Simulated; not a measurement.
# CsTa2Si2, a composed functional: a self-consistent calculation at fixed positions

Program: an electronic-structure code (development build), plane waves with its own PAW datasets. The cell is a known structure type with other elements put in, at an estimated volume. It was generated, and needn't be a real material.

## Input

Lengths are in Å, energies in eV and positions fractional. Keys for the starting density, mixing and convergence are left out.

```yaml
crystal:
  lattice:
    - [0.0, 4.391818, 0.0]
    - [4.391818, 0.0, 0.0]
    - [2.195909, 2.195909, -5.776921]
  atoms:
    - { symbol: Cs, position: [0.0, 0.0, 0.0] }
    - { symbol: Ta, position: [0.75, 0.25, 0.5] }
    - { symbol: Ta, position: [0.25, 0.75, 0.5] }
    - { symbol: Si, position: [0.378, 0.378, 0.244] }
    - { symbol: Si, position: [0.622, 0.622, 0.756] }
kpoints:
  mp_grid: { grid: [5, 5, 3], shift: [0.5, 0.5, 0.0] }
magnetization:
  spin_polarized: false
scf:
  occupations: { method: fermi_dirac }
  lower_state_search: "off"
hamiltonian:
  pseudopotentials: { kind: paw }
  xc: { exchange: { pbe: 0.86, rpbe: 0.14 }, correlation: pbe }
basis:
  ecutwfc: 420
```

## Result

- Free energy: -26810.5446 eV per cell, -5362.1089 eV per atom (its zero depends on the PAW datasets)
- Energy extrapolated to zero smearing: -26810.4624 eV per cell
- Valence electrons: 43
- k-points at the start of the run: 24
- Spin: not polarised

Electrons near each atom are the smooth valence density's integral over a sphere (radii in Å: Cs 1.40, Ta 1.40, Si 1.40). The spheres may overlap, only waves up to 11 Å⁻¹ are summed, and the values aren't ionic charges.

| Atom | Electrons |
|---|---|
| Cs 1 | 6.78 |
| Ta 2 | 11.12 |
| Ta 3 | 11.12 |
| Si 4 | 3.52 |
| Si 5 | 3.52 |

Long-wave Fourier components of the smooth valence density, as its integral over the cell times exp(-iG·r), in electrons:

| h k l | d, Å | Re | Im |
|---|---|---|---|
| 0 0 1 | 5.777 | -14.5 | 0.00 |
| 0 1 0 | 4.105 | 1.87 | 0.00 |
| 0 1 1 | 4.105 | 1.87 | 0.00 |
| 1 0 0 | 4.105 | 1.87 | 0.00 |
| 1 0 1 | 4.105 | 1.87 | 0.00 |
| 1 1 1 | 3.106 | -7.86 | 0.00 |
| 1 -1 0 | 3.106 | -7.86 | 0.00 |
| 0 1 2 | 2.896 | 4.24 | 0.00 |
| 0 1 -1 | 2.896 | 4.24 | 0.00 |
| 1 0 2 | 2.896 | 4.24 | 0.00 |
| 1 0 -1 | 2.896 | 4.24 | 0.00 |
| 0 0 2 | 2.889 | 13.2 | 0.00 |
| 1 1 0 | 2.735 | 14.0 | 0.00 |
| 1 1 2 | 2.735 | 14.0 | 0.00 |

This state isn't known to be the ground state.
